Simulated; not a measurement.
# Hg2Pr2Cs2Se6, PBE: a self-consistent calculation at fixed positions

Program: an electronic-structure code (development build), plane waves with its own PAW datasets. The cell is strained, with displaced atoms. It was generated, and needn't be a real material.

## Input

Lengths are in Å, energies in eV and positions fractional. Keys for the starting density, mixing and convergence are left out.

```yaml
crystal:
  lattice:
    - [4.32985, -0.056782, 0.052921]
    - [2.267928, -8.416276, 0.027022]
    - [-0.137153, 0.000802, -11.149459]
  atoms:
    - { symbol: Hg, position: [0.459522, 0.081247, 0.753594] }
    - { symbol: Hg, position: [0.573862, 0.927278, 0.251128] }
    - { symbol: Pr, position: [0.02983, 0.988887, 0.996758] }
    - { symbol: Pr, position: [0.011764, 0.994929, 0.500262] }
    - { symbol: Cs, position: [0.761198, 0.519685, 0.74938] }
    - { symbol: Cs, position: [0.254378, 0.485683, 0.247116] }
    - { symbol: Se, position: [0.401788, 0.248098, 0.95017] }
    - { symbol: Se, position: [0.57712, 0.755232, 0.454816] }
    - { symbol: Se, position: [0.666674, 0.742092, 0.047075] }
    - { symbol: Se, position: [0.331738, 0.262213, 0.542956] }
    - { symbol: Se, position: [0.086192, 0.872004, 0.75505] }
    - { symbol: Se, position: [0.944043, 0.136436, 0.256371] }
kpoints:
  mp_grid: { grid: [4, 2, 2], shift: [0.0, 0.5, 0.5] }
magnetization:
  spin_polarized: false
scf:
  occupations: { method: fermi_dirac }
  lower_state_search: "off"
hamiltonian:
  pseudopotentials: { kind: paw }
  xc: pbe
basis:
  ecutwfc: 420
```

## Result

- Free energy: -85665.2078 eV per cell, -7138.7673 eV per atom (its zero depends on the PAW datasets)
- Energy extrapolated to zero smearing: -85664.6724 eV per cell
- Valence electrons: 180
- k-points at the start of the run: 8
- Spin: not polarised

Electrons near each atom are the smooth valence density's integral over a sphere (radii in Å: Hg 1.40, Pr 1.40, Cs 1.40, Se 1.40). The spheres may overlap, only waves up to 11 Å⁻¹ are summed, and the values aren't ionic charges.

| Atom | Electrons |
|---|---|
| Hg 1 | 18.58 |
| Hg 2 | 18.55 |
| Pr 3 | 10.34 |
| Pr 4 | 10.36 |
| Cs 5 | 6.69 |
| Cs 6 | 6.69 |
| Se 7 | 14.99 |
| Se 8 | 15.01 |
| Se 9 | 14.96 |
| Se 10 | 14.92 |
| Se 11 | 15.04 |
| Se 12 | 14.99 |

Long-wave Fourier components of the smooth valence density, as its integral over the cell times exp(-iG·r), in electrons:

| h k l | d, Å | Re | Im |
|---|---|---|---|
| 0 0 1 | 11.147 | 0.02 | 0.32 |
| 0 1 0 | 8.386 | 59.8 | -0.04 |
| 0 1 1 | 6.702 | 10.6 | 1.23 |
| 0 1 -1 | 6.700 | -10.3 | 0.82 |
| 0 0 2 | 5.574 | -8.01 | 3.89 |
| 0 1 2 | 4.643 | -17.8 | 5.96 |
| 0 1 -2 | 4.641 | -21.1 | -1.98 |
| 1 1 0 | 4.217 | -27.6 | -0.73 |
| 0 2 0 | 4.193 | -11.2 | 1.75 |
| 1 0 0 | 4.165 | -24.3 | -2.83 |
| 1 1 -1 | 3.975 | 12.7 | 6.01 |
| 1 0 -1 | 3.932 | -21.9 | 8.40 |
| 0 2 1 | 3.925 | 0.91 | -2.95 |
| 0 2 -1 | 3.924 | -0.38 | -3.12 |

This state isn't known to be the ground state.
